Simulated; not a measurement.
# Mn2S2, PBEsol: a self-consistent calculation at fixed positions

Program: an electronic-structure code (development build), plane waves with its own PAW datasets. The cell is a known structure type with other elements put in, at an estimated volume. It was generated, and needn't be a real material.

## Input

Lengths are in Å, energies in eV and positions fractional. Keys for the starting density, mixing and convergence are left out.

```yaml
crystal:
  lattice:
    - [1.877001, 3.251057, 0.0]
    - [-1.877001, 3.251057, 0.0]
    - [0.0, 0.0, 5.128086]
  atoms:
    - { symbol: Mn, position: [0.0, 0.0, 0.0] }
    - { symbol: Mn, position: [0.0, 0.0, 0.5] }
    - { symbol: S, position: [0.33333, 0.33334, 0.25] }
    - { symbol: S, position: [0.66666, 0.66667, 0.75] }
kpoints:
  mp_grid: { grid: [6, 6, 4], shift: [0.0, 0.0, 0.5] }
magnetization:
  spin_polarized: false
scf:
  occupations: { method: fermi_dirac }
  lower_state_search: "off"
hamiltonian:
  pseudopotentials: { kind: paw }
  xc: pbesol
basis:
  ecutwfc: 420
```

## Result

- Free energy: -9507.3759 eV per cell, -2376.8440 eV per atom (its zero depends on the PAW datasets)
- Energy extrapolated to zero smearing: -9507.2521 eV per cell
- Valence electrons: 42
- k-points at the start of the run: 14
- Spin: not polarised

Electrons near each atom are the smooth valence density's integral over a sphere (radii in Å: Mn 1.40, S 1.32). The spheres may overlap, only waves up to 11 Å⁻¹ are summed, and the values aren't ionic charges.

| Atom | Electrons |
|---|---|
| Mn 1 | 14.49 |
| Mn 2 | 14.49 |
| S 3 | 5.32 |
| S 4 | 5.32 |

Long-wave Fourier components of the smooth valence density, as its integral over the cell times exp(-iG·r), in electrons:

| h k l | d, Å | Re | Im |
|---|---|---|---|
| 0 1 0 | 3.251 | 18.8 | 0.00 |
| 1 0 0 | 3.251 | 18.8 | 0.00 |
| 1 1 0 | 3.251 | 18.8 | 0.00 |
| 0 1 1 | 2.746 | -3.71 | 0.00 |
| 0 1 -1 | 2.746 | 3.71 | 0.00 |
| 1 0 1 | 2.746 | -3.71 | 0.00 |
| 1 0 -1 | 2.746 | 3.71 | 0.00 |
| 1 1 1 | 2.746 | 3.71 | 0.00 |
| 1 1 -1 | 2.746 | -3.71 | 0.00 |
| 0 0 2 | 2.564 | 15.0 | 0.00 |
| 0 1 2 | 2.013 | 15.8 | 0.00 |
| 0 1 -2 | 2.013 | 15.8 | 0.00 |
| 1 0 2 | 2.013 | 15.8 | 0.00 |
| 1 0 -2 | 2.013 | 15.8 | 0.00 |

This state isn't known to be the ground state.
